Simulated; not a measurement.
# Ta8B4, r2SCAN: a self-consistent calculation at fixed positions

Program: an electronic-structure code (development build), plane waves with its own PAW datasets. The cell is disordered. It was generated, and needn't be a real material.

## Input

Lengths are in Å, energies in eV and positions fractional. Keys for the starting density, mixing and convergence are left out.

```yaml
crystal:
  lattice:
    - [4.875492, 0.735057, -0.387576]
    - [-0.166995, 5.546112, -0.085825]
    - [0.287319, -0.292957, 5.99668]
  atoms:
    - { symbol: Ta, position: [0.352, 0.194906, 0.586444] }
    - { symbol: Ta, position: [0.329347, 0.864359, 0.883769] }
    - { symbol: Ta, position: [0.740313, 0.22958, 0.28418] }
    - { symbol: Ta, position: [0.868374, 0.797108, 0.064205] }
    - { symbol: Ta, position: [0.024574, 0.866253, 0.488677] }
    - { symbol: Ta, position: [0.535663, 0.767082, 0.389848] }
    - { symbol: Ta, position: [0.244001, 0.444958, 0.189447] }
    - { symbol: Ta, position: [0.843739, 0.277863, 0.72079] }
    - { symbol: B, position: [0.225972, 0.064054, 0.254231] }
    - { symbol: B, position: [0.040074, 0.153495, 0.025372] }
    - { symbol: B, position: [0.714888, 0.873846, 0.730499] }
    - { symbol: B, position: [0.314285, 0.582867, 0.618158] }
kpoints:
  mp_grid: { grid: [4, 4, 3], shift: [0.0, 0.0, 0.5] }
magnetization:
  spin_polarized: false
scf:
  occupations: { method: cold, width: 0.0136 }
  lower_state_search: "off"
hamiltonian:
  pseudopotentials: { kind: paw }
  xc: r2scan
basis:
  ecutwfc: 500
```

## Result

- Free energy: -80172.0794 eV per cell, -6681.0066 eV per atom (its zero depends on the PAW datasets)
- Energy extrapolated to zero smearing: -80172.0794 eV per cell
- Valence electrons: 116
- k-points at the start of the run: 26
- Spin: not polarised

Electrons near each atom are the smooth valence density's integral over a sphere (radii in Å: Ta 1.40, B 1.15). The spheres may overlap, only waves up to 11 Å⁻¹ are summed, and the values aren't ionic charges.

| Atom | Electrons |
|---|---|
| Ta 1 | 12.05 |
| Ta 2 | 11.78 |
| Ta 3 | 11.71 |
| Ta 4 | 11.84 |
| Ta 5 | 12.24 |
| Ta 6 | 11.98 |
| Ta 7 | 11.67 |
| Ta 8 | 11.52 |
| B 9 | 3.56 |
| B 10 | 3.64 |
| B 11 | 3.31 |
| B 12 | 3.21 |

Long-wave Fourier components of the smooth valence density, as the integral over the cell of the density times exp(-iG·r), in electrons:

| h k l | d, Å | Re | Im |
|---|---|---|---|
| 0 0 1 | 5.995 | -10.5 | -7.84 |
| 0 1 0 | 5.499 | 14.6 | 2.05 |
| 1 0 0 | 4.908 | 2.62 | -3.19 |
| 0 1 -1 | 4.182 | -6.78 | -0.41 |
| 0 1 1 | 3.934 | -0.10 | 12.7 |
| 1 1 0 | 3.897 | 5.79 | 1.34 |
| 1 0 -1 | 3.856 | 3.54 | -0.04 |
| 1 0 1 | 3.742 | 9.21 | 0.74 |
| 1 -1 0 | 3.464 | -0.48 | 3.68 |
| 1 1 -1 | 3.374 | -14.6 | -0.85 |
| 1 1 1 | 3.170 | 7.77 | 1.51 |
| 1 -1 1 | 3.022 | 4.60 | -4.09 |
| 0 0 2 | 2.998 | -2.06 | -3.00 |
| 1 -1 -1 | 2.978 | -9.12 | 10.2 |

This state isn't known to be the ground state.
